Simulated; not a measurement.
# O5B2Cs2Na4, PBE: a self-consistent calculation at fixed positions

Program: an electronic-structure code (development build), plane waves with its own PAW datasets. The cell is a crystal's, with a point defect. It was generated, and needn't be a real material.

## Input

Lengths are in Å, energies in eV and positions fractional. Keys for the starting density, mixing and convergence are left out.

```yaml
crystal:
  lattice:
    - [6.259123, -0.067855, -0.016695]
    - [-0.0628, 5.812516, -0.024415]
    - [-0.014929, -0.02359, 5.471268]
  atoms:
    - { symbol: O, position: [0.255901, 0.954015, 0.652049] }
    - { symbol: O, position: [0.748437, 0.047741, 0.345577] }
    - { symbol: O, position: [0.762679, 0.448752, 0.358668] }
    - { symbol: B, position: [0.24439, 0.74697, 0.782439] }
    - { symbol: B, position: [0.750692, 0.251957, 0.216141] }
    - { symbol: O, position: [0.243769, 0.749539, 0.027154] }
    - { symbol: O, position: [0.749586, 0.261162, 0.969821] }
    - { symbol: Cs, position: [0.744789, 0.75051, 0.871692] }
    - { symbol: Cs, position: [0.251987, 0.247932, 0.128274] }
    - { symbol: Na, position: [0.472191, 0.743381, 0.352941] }
    - { symbol: Na, position: [0.027929, 0.753989, 0.349336] }
    - { symbol: Na, position: [0.98665, 0.246742, 0.635614] }
    - { symbol: Na, position: [0.51042, 0.249913, 0.638894] }
kpoints:
  mp_grid: { grid: [3, 3, 4], shift: [0.0, 0.0, 0.0] }
magnetization:
  spin_polarized: false
scf:
  occupations: { method: fermi_dirac }
  lower_state_search: "off"
hamiltonian:
  pseudopotentials: { kind: paw }
  xc: pbe
basis:
  ecutwfc: 420
```

## Result

- Free energy: -20444.4603 eV per cell, -1572.6508 eV per atom (its zero depends on the PAW datasets)
- Energy extrapolated to zero smearing: -20444.4602 eV per cell
- Valence electrons: 90
- k-points at the start of the run: 19
- Spin: not polarised

Electrons near each atom are the smooth valence density's integral over a sphere (radii in Å: O 0.95, B 1.15, Cs 1.40, Na 1.40). The spheres may overlap, only waves up to 11 Å⁻¹ are summed, and the values aren't ionic charges.

| Atom | Electrons |
|---|---|
| O 1 | 5.80 |
| O 2 | 5.83 |
| O 3 | 5.84 |
| B 4 | 4.41 |
| B 5 | 5.49 |
| O 6 | 5.87 |
| O 7 | 5.87 |
| Cs 8 | 6.74 |
| Cs 9 | 6.74 |
| Na 10 | 8.40 |
| Na 11 | 8.44 |
| Na 12 | 8.41 |
| Na 13 | 8.41 |

Long-wave Fourier components of the smooth valence density, as its integral over the cell times exp(-iG·r), in electrons:

| h k l | d, Å | Re | Im |
|---|---|---|---|
| 1 0 0 | 6.258 | 0.19 | 4.07 |
| 0 1 0 | 5.811 | 4.97 | -1.75 |
| 0 0 1 | 5.471 | -9.30 | -4.83 |
| 1 -1 0 | 4.305 | -13.0 | -5.29 |
| 1 1 0 | 4.213 | 13.0 | -5.19 |
| 1 0 -1 | 4.130 | -4.72 | -1.63 |
| 1 0 1 | 4.108 | 4.62 | -3.05 |
| 0 1 -1 | 4.001 | -13.9 | -1.86 |
| 0 1 1 | 3.966 | 8.20 | 5.58 |
| 1 -1 1 | 3.388 | 3.57 | 4.20 |
| 1 -1 -1 | 3.379 | -4.16 | -0.08 |
| 1 1 -1 | 3.354 | -3.61 | 5.31 |
| 1 1 1 | 3.322 | 4.30 | 0.71 |
| 2 0 0 | 3.129 | -6.66 | 0.63 |

This state isn't known to be the ground state.
